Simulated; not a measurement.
# Fe2Se2Cl2, HSE06: a self-consistent calculation at fixed positions

Program: an electronic-structure code (development build), plane waves with its own PAW datasets. The cell is a known structure type with other elements put in, then strained and with its atoms displaced. It was generated, and needn't be a real material.

## Input

Lengths are in Å, energies in eV and positions fractional. Keys for the starting density, mixing and convergence are left out.

```yaml
crystal:
  lattice:
    - [4.03229, 0.012898, -0.010914]
    - [0.011351, 3.581508, 0.008591]
    - [-0.022264, 0.019915, 8.269039]
  atoms:
    - { symbol: Fe, position: [0.985418, 0.511777, 0.099199], spin: 4.0 }
    - { symbol: Fe, position: [0.484972, 0.060409, 0.924797], spin: 4.0 }
    - { symbol: Se, position: [0.98819, 0.934842, 0.919483] }
    - { symbol: Se, position: [0.50848, 0.493301, 0.065343] }
    - { symbol: Cl, position: [0.999821, 0.000456, 0.286918] }
    - { symbol: Cl, position: [0.542467, 0.499334, 0.694149] }
kpoints:
  mp_grid: { grid: [5, 5, 2], shift: [0, 0, 0] }
magnetization:
  spin_polarized: true
scf:
  occupations: { method: cold, width: 0.0114 }
hamiltonian:
  pseudopotentials: { kind: paw }
  xc: hse06
basis:
  ecutwfc: 420
```

## Result

- Free energy: -22055.4823 eV per cell, -3675.9137 eV per atom (its zero depends on the PAW datasets)
- Energy extrapolated to zero smearing: -22055.4823 eV per cell
- Valence electrons: 78
- k-points at the start of the run: 26
- Spin: collinear
- Total spin moment of the cell: about 2.0 μB

Electrons near each atom are the smooth valence density's integral over a sphere (radii in Å: Fe 1.40, Se 1.40, Cl 1.28). The spheres may overlap, only waves up to 11 Å⁻¹ are summed, and the values aren't ionic charges. The spin moments are the program's own, from other spheres that don't overlap.

| Atom | Electrons | Spin moment, μB |
|---|---|---|
| Fe 1 | 17.19 | -0.15 |
| Fe 2 | 17.15 | 2.01 |
| Se 3 | 15.97 | 0.00 |
| Se 4 | 16.48 | -0.07 |
| Cl 5 | 6.24 | -0.03 |
| Cl 6 | 6.17 | 0.06 |

Long-wave Fourier components of the smooth valence density, as its integral over the cell times exp(-iG·r), in electrons:

| h k l | d, Å | Re | Im |
|---|---|---|---|
| 0 0 1 | 8.269 | 48.9 | -0.86 |
| 0 0 2 | 4.134 | 19.4 | -1.41 |
| 1 0 0 | 4.032 | 0.28 | 2.85 |
| 1 0 -1 | 3.632 | -0.90 | 11.4 |
| 1 0 1 | 3.616 | -0.94 | -9.60 |
| 0 1 0 | 3.581 | -1.87 | 0.54 |
| 0 1 1 | 3.292 | -0.54 | 14.4 |
| 0 1 -1 | 3.281 | -0.89 | -13.8 |
| 1 0 -2 | 2.894 | -7.19 | -0.66 |
| 1 0 2 | 2.879 | -2.90 | 0.30 |
| 0 0 3 | 2.756 | 7.27 | 1.66 |
| 0 1 2 | 2.713 | 0.34 | 36.7 |
| 0 1 -2 | 2.701 | -0.22 | -36.9 |
| 1 1 0 | 2.686 | 3.76 | 6.70 |

This state isn't known to be the ground state.
